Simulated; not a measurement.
# Ho2CdO2Cl2, a composed functional: a self-consistent calculation at fixed positions

Program: an electronic-structure code (development build), plane waves with its own PAW datasets. The cell is a known structure type with other elements put in, at an estimated volume. It was generated, and needn't be a real material.

## Input

Lengths are in Å, energies in eV and positions fractional. Keys for the starting density, mixing and convergence are left out.

```yaml
crystal:
  lattice:
    - [0.0, 3.933371, 0.0]
    - [3.933371, 0.0, 0.0]
    - [1.966686, 1.966686, -7.727219]
  atoms:
    - { symbol: Ho, position: [0.3922, 0.3922, 0.2156] }
    - { symbol: Ho, position: [0.6078, 0.6078, 0.7844] }
    - { symbol: Cd, position: [0.0, 0.0, 0.0] }
    - { symbol: O, position: [0.5, 0.0, 0.0] }
    - { symbol: O, position: [0.0, 0.5, 0.0] }
    - { symbol: Cl, position: [0.1832, 0.1832, 0.6336] }
    - { symbol: Cl, position: [0.8168, 0.8168, 0.3664] }
kpoints:
  mp_grid: { grid: [5, 5, 3], shift: [0.5, 0.5, 0.5] }
magnetization:
  spin_polarized: false
scf:
  occupations: { method: fermi_dirac }
  lower_state_search: standard
hamiltonian:
  pseudopotentials: { kind: paw }
  xc: { exchange: r2scan, correlation: pbe }
basis:
  ecutwfc: 500
```

## Result

- Free energy: -34233.5170 eV per cell, -4890.5024 eV per atom (its zero depends on the PAW datasets)
- Energy extrapolated to zero smearing: -34233.1288 eV per cell
- Valence electrons: 88
- k-points at the start of the run: 24
- Spin: not polarised

Electrons near each atom are the smooth valence density's integral over a sphere (radii in Å: Ho 1.40, Cd 1.40, O 0.95, Cl 1.28). The spheres may overlap, only waves up to 11 Å⁻¹ are summed, and the values aren't ionic charges.

| Atom | Electrons |
|---|---|
| Ho 1 | 18.94 |
| Ho 2 | 18.94 |
| Cd 3 | 19.76 |
| O 4 | 5.85 |
| O 5 | 5.85 |
| Cl 6 | 6.30 |
| Cl 7 | 6.30 |

Long-wave Fourier components of the smooth valence density, as its integral over the cell times exp(-iG·r), in electrons:

| h k l | d, Å | Re | Im |
|---|---|---|---|
| 0 0 1 | 7.727 | 30.1 | 0.00 |
| 0 0 2 | 3.864 | -3.67 | 0.00 |
| 0 1 0 | 3.812 | -5.24 | 0.00 |
| 0 1 1 | 3.812 | -5.24 | 0.00 |
| 1 0 0 | 3.812 | -5.24 | 0.00 |
| 1 0 1 | 3.812 | -5.24 | 0.00 |
| 0 1 2 | 3.126 | 19.2 | 0.00 |
| 0 1 -1 | 3.126 | 19.2 | 0.00 |
| 1 0 2 | 3.126 | 19.2 | 0.00 |
| 1 0 -1 | 3.126 | 19.2 | 0.00 |
| 1 1 1 | 2.781 | 36.4 | 0.00 |
| 1 -1 0 | 2.781 | 36.4 | 0.00 |
| 1 1 0 | 2.617 | 5.52 | 0.00 |
| 1 1 2 | 2.617 | 5.52 | 0.00 |

This state isn't known to be the ground state.
